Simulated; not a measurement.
# TmCu5, PBE: a self-consistent calculation at fixed positions

Program: an electronic-structure code (development build), plane waves with its own PAW datasets. The cell is strained, with displaced atoms. It was generated, and needn't be a real material.

## Input

Lengths are in Å, energies in eV and positions fractional. Keys for the starting density, mixing and convergence are left out.

```yaml
crystal:
  lattice:
    - [0.032655, 3.280584, 3.306688]
    - [3.41696, 0.028723, 3.31062]
    - [3.398593, 3.266149, 0.047089]
  atoms:
    - { symbol: Tm, position: [0.991686, 0.994606, 0.008074] }
    - { symbol: Cu, position: [0.618871, 0.624267, 0.626937] }
    - { symbol: Cu, position: [0.137877, 0.607217, 0.626955] }
    - { symbol: Cu, position: [0.622775, 0.624198, 0.125382] }
    - { symbol: Cu, position: [0.623773, 0.121305, 0.626379] }
    - { symbol: Cu, position: [0.231931, 0.250067, 0.252699] }
kpoints:
  mp_grid: { grid: [5, 5, 5], shift: [0.5, 0.0, 0.5] }
magnetization:
  spin_polarized: true
  magnetic_field: -143.04
scf:
  occupations: { method: fermi_dirac }
hamiltonian:
  pseudopotentials: { kind: paw }
  xc: pbe
basis:
  ecutwfc: 420
```

## Result

- Free energy: -46037.1293 eV per cell, -7672.8549 eV per atom (its zero depends on the PAW datasets)
- Energy extrapolated to zero smearing: -46036.9980 eV per cell
- Valence electrons: 118
- k-points at the start of the run: 63
- Spin: collinear
- Total spin moment of the cell: about -1.5 μB

Electrons near each atom are the smooth valence density's integral over a sphere (radii in Å: Tm 1.40, Cu 1.40). The spheres may overlap, only waves up to 11 Å⁻¹ are summed, and the values aren't ionic charges. The spin moments are the program's own, from other spheres that don't overlap.

| Atom | Electrons | Spin moment, μB |
|---|---|---|
| Tm 1 | 21.20 | -1.49 |
| Cu 2 | 19.09 | 0.00 |
| Cu 3 | 19.14 | 0.00 |
| Cu 4 | 19.15 | 0.00 |
| Cu 5 | 19.13 | 0.00 |
| Cu 6 | 18.65 | 0.00 |

Long-wave Fourier components of the smooth valence density, as its integral over the cell times exp(-iG·r), in electrons:

| h k l | d, Å | Re | Im |
|---|---|---|---|
| 1 1 1 | 3.864 | -6.04 | -6.38 |
| 0 1 0 | 3.819 | -5.85 | 6.04 |
| 1 0 0 | 3.815 | -4.63 | 6.08 |
| 0 0 1 | 3.792 | -4.74 | 6.04 |
| 0 1 1 | 3.391 | 2.63 | 0.06 |
| 1 1 0 | 3.285 | 1.43 | -0.28 |
| 1 0 1 | 3.259 | 3.05 | -1.50 |
| 1 2 1 | 2.377 | 26.1 | 3.06 |
| 1 1 2 | 2.355 | 26.0 | 0.64 |
| 1 -1 0 | 2.345 | 26.2 | 4.87 |
| 1 0 -1 | 2.342 | 25.8 | 4.53 |
| 2 1 1 | 2.329 | 25.6 | 4.47 |
| 0 1 -1 | 2.298 | 25.5 | 2.58 |
| 1 2 2 | 2.045 | 28.7 | -27.9 |

This state isn't known to be the ground state. An open f shell has many self-consistent states, and a run often ends in a higher one.
